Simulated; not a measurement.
# Hf2As2S6, r2SCAN: a self-consistent calculation at fixed positions

Program: an electronic-structure code (development build), plane waves with its own PAW datasets. The cell is a known structure type with other elements put in, at an estimated volume. It was generated, and needn't be a real material.

## Input

Lengths are in Å, energies in eV and positions fractional. Keys for the starting density, mixing and convergence are left out.

```yaml
crystal:
  lattice:
    - [5.815526, 3.665964, 0.0]
    - [5.815526, -3.665964, 0.0]
    - [3.971808, 0.0, -5.553556]
  atoms:
    - { symbol: Hf, position: [0.2407, 0.7593, 0.0] }
    - { symbol: Hf, position: [0.7593, 0.2407, 0.0] }
    - { symbol: As, position: [0.1539, 0.1539, 0.4194] }
    - { symbol: As, position: [0.8461, 0.8461, 0.5806] }
    - { symbol: S, position: [0.7788, 0.2212, 0.5] }
    - { symbol: S, position: [0.2212, 0.7788, 0.5] }
    - { symbol: S, position: [0.1978, 0.1978, 0.6739] }
    - { symbol: S, position: [0.8022, 0.8022, 0.3261] }
    - { symbol: S, position: [0.3192, 0.3192, 0.0615] }
    - { symbol: S, position: [0.6808, 0.6808, 0.9385] }
kpoints:
  mp_grid: { grid: [3, 3, 3], shift: [0.5, 0.5, 0.0] }
magnetization:
  spin_polarized: false
scf:
  occupations: { method: fermi_dirac }
  lower_state_search: "off"
hamiltonian:
  pseudopotentials: { kind: paw }
  xc: r2scan
basis:
  ecutwfc: 500
```

## Result

- Free energy: -46629.8299 eV per cell, -4662.9830 eV per atom (its zero depends on the PAW datasets)
- Energy extrapolated to zero smearing: -46629.7386 eV per cell
- Valence electrons: 118
- k-points at the start of the run: 10
- Spin: not polarised

Electrons near each atom are the smooth valence density's integral over a sphere (radii in Å: Hf 1.40, As 1.40, S 1.32). The spheres may overlap, only waves up to 11 Å⁻¹ are summed, and the values aren't ionic charges.

| Atom | Electrons |
|---|---|
| Hf 1 | 23.71 |
| Hf 2 | 23.71 |
| As 3 | 14.87 |
| As 4 | 14.87 |
| S 5 | 5.44 |
| S 6 | 5.44 |
| S 7 | 5.51 |
| S 8 | 5.51 |
| S 9 | 5.58 |
| S 10 | 5.58 |

Long-wave Fourier components of the smooth valence density, as its integral over the cell times exp(-iG·r), in electrons:

| h k l | d, Å | Re | Im |
|---|---|---|---|
| 1 0 0 | 5.795 | 18.3 | 0.00 |
| 0 1 0 | 5.795 | 18.3 | 0.00 |
| 0 0 1 | 5.554 | 17.4 | 0.00 |
| 1 1 1 | 5.519 | 37.5 | 0.00 |
| 0 1 1 | 4.997 | -21.8 | 0.00 |
| 1 0 1 | 4.997 | -21.8 | 0.00 |
| 1 1 0 | 4.730 | 30.4 | 0.00 |
| 1 -1 0 | 3.666 | -8.65 | 0.00 |
| 0 1 -1 | 3.443 | -7.71 | 0.00 |
| 1 0 -1 | 3.443 | -7.71 | 0.00 |
| 2 1 1 | 3.427 | 22.5 | 0.00 |
| 1 2 1 | 3.427 | 22.5 | 0.00 |
| 1 1 2 | 3.414 | 57.1 | 0.00 |
| 1 -1 1 | 3.059 | -44.8 | 0.00 |

This state isn't known to be the ground state.
